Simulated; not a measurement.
# NbMn2Si2, PBE: a self-consistent calculation at fixed positions

Program: an electronic-structure code (development build), plane waves with its own PAW datasets. The cell is a known structure type with other elements put in, then strained and with its atoms displaced. It was generated, and needn't be a real material.

## Input

Lengths are in Å, energies in eV and positions fractional. Keys for the starting density, mixing and convergence are left out.

```yaml
crystal:
  lattice:
    - [0.079787, 3.749433, 0.039848]
    - [3.805782, 0.079787, 0.064485]
    - [1.858184, 1.862332, -4.865307]
  atoms:
    - { symbol: Nb, position: [0.994594, 0.033968, 0.973572] }
    - { symbol: Mn, position: [0.740127, 0.265728, 0.492403] }
    - { symbol: Mn, position: [0.19415, 0.722679, 0.515023] }
    - { symbol: Si, position: [0.34094, 0.366455, 0.239552] }
    - { symbol: Si, position: [0.615172, 0.605367, 0.732232] }
kpoints:
  mp_grid: { grid: [5, 5, 4], shift: [0.0, 0.5, 0.5] }
magnetization:
  spin_polarized: false
scf:
  occupations: { method: fermi_dirac }
  lower_state_search: "off"
hamiltonian:
  pseudopotentials: { kind: paw }
  xc: pbe
basis:
  ecutwfc: 420
```

## Result

- Free energy: -13622.0295 eV per cell, -2724.4059 eV per atom (its zero depends on the PAW datasets)
- Energy extrapolated to zero smearing: -13621.9147 eV per cell
- Valence electrons: 51
- k-points at the start of the run: 50
- Spin: not polarised

Electrons near each atom are the smooth valence density's integral over a sphere (radii in Å: Nb 1.40, Mn 1.40, Si 1.40). The spheres may overlap, only waves up to 11 Å⁻¹ are summed, and the values aren't ionic charges.

| Atom | Electrons |
|---|---|
| Nb 1 | 11.06 |
| Mn 2 | 15.32 |
| Mn 3 | 15.31 |
| Si 4 | 3.99 |
| Si 5 | 4.43 |

Long-wave Fourier components of the smooth valence density, as its integral over the cell times exp(-iG·r), in electrons:

| h k l | d, Å | Re | Im |
|---|---|---|---|
| 0 0 1 | 4.915 | -16.3 | 2.26 |
| 0 1 0 | 3.586 | 2.26 | -2.06 |
| 1 0 0 | 3.525 | 9.09 | 0.68 |
| 0 1 1 | 3.506 | 7.27 | -0.77 |
| 1 0 1 | 3.477 | 3.72 | 0.70 |
| 1 1 1 | 2.726 | -11.2 | -3.76 |
| 1 -1 0 | 2.615 | -11.9 | -1.77 |
| 0 1 -1 | 2.524 | 9.72 | -1.77 |
| 1 0 -1 | 2.491 | 2.31 | -1.58 |
| 0 0 2 | 2.457 | 21.7 | 0.64 |
| 1 0 2 | 2.442 | 5.52 | 2.07 |
| 0 1 2 | 2.442 | 5.99 | 0.85 |
| 1 1 0 | 2.424 | 21.6 | 3.18 |
| 1 1 2 | 2.345 | 21.5 | 4.04 |

This state isn't known to be the ground state.
